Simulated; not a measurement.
# Na2Ge2Ti2, r2SCAN: a self-consistent calculation at fixed positions

Program: an electronic-structure code (development build), plane waves with its own PAW datasets. The cell is a known structure type with other elements put in, at an estimated volume. It was generated, and needn't be a real material.

## Input

Lengths are in Å, energies in eV and positions fractional. Keys for the starting density, mixing and convergence are left out.

```yaml
crystal:
  lattice:
    - [4.116179, 0.0, 0.0]
    - [0.0, 4.116179, 0.0]
    - [0.0, 0.0, 7.341705]
  atoms:
    - { symbol: Na, position: [0.25, 0.25, 0.618] }
    - { symbol: Na, position: [0.75, 0.75, 0.382] }
    - { symbol: Ge, position: [0.25, 0.25, 0.217] }
    - { symbol: Ge, position: [0.75, 0.75, 0.783] }
    - { symbol: Ti, position: [0.75, 0.25, 0.0], spin: 1.0 }
    - { symbol: Ti, position: [0.25, 0.75, 0.0], spin: 1.0 }
kpoints:
  mp_grid: { grid: [5, 5, 3], shift: [0.0, 0.0, 0.5] }
magnetization:
  spin_polarized: true
scf:
  occupations: { method: fermi_dirac, width: 0.07 }
hamiltonian:
  pseudopotentials: { kind: paw }
  xc: r2scan
basis:
  ecutwfc: 500
```

## Result

- Free energy: -16593.2736 eV per cell, -2765.5456 eV per atom (its zero depends on the PAW datasets)
- Energy extrapolated to zero smearing: -16593.2556 eV per cell
- Valence electrons: 70
- k-points at the start of the run: 12
- Spin: collinear
- Total spin moment of the cell: about 1.7 μB

Electrons near each atom are the smooth valence density's integral over a sphere (radii in Å: Na 1.40, Ge 1.40, Ti 1.40). The spheres may overlap, only waves up to 11 Å⁻¹ are summed, and the values aren't ionic charges. The spin moments are the program's own, from other spheres that don't overlap.

| Atom | Electrons | Spin moment, μB |
|---|---|---|
| Na 1 | 8.32 | 0.00 |
| Na 2 | 8.32 | 0.00 |
| Ge 3 | 13.22 | -0.07 |
| Ge 4 | 13.22 | -0.07 |
| Ti 5 | 10.93 | 0.67 |
| Ti 6 | 10.93 | 0.67 |

Long-wave Fourier components of the smooth valence density, as its integral over the cell times exp(-iG·r), in electrons:

| h k l | d, Å | Re | Im |
|---|---|---|---|
| 0 0 1 | 7.342 | 14.8 | 0.00 |
| 0 0 2 | 3.671 | -2.04 | 0.00 |
| 0 1 1 | 3.590 | -11.4 | 0.00 |
| 0 1 -1 | 3.590 | 11.4 | 0.00 |
| 1 0 1 | 3.590 | -11.4 | 0.00 |
| 1 0 -1 | 3.590 | 11.4 | 0.00 |
| 1 1 0 | 2.911 | -18.2 | 0.00 |
| 1 -1 0 | 2.911 | 18.2 | 0.00 |
| 0 1 2 | 2.740 | -20.3 | 0.00 |
| 0 1 -2 | 2.740 | 20.3 | 0.00 |
| 1 0 2 | 2.740 | -20.3 | 0.00 |
| 1 0 -2 | 2.740 | 20.3 | 0.00 |
| 1 1 1 | 2.706 | 18.9 | 0.00 |
| 1 1 -1 | 2.706 | 18.9 | 0.00 |

This state isn't known to be the ground state.
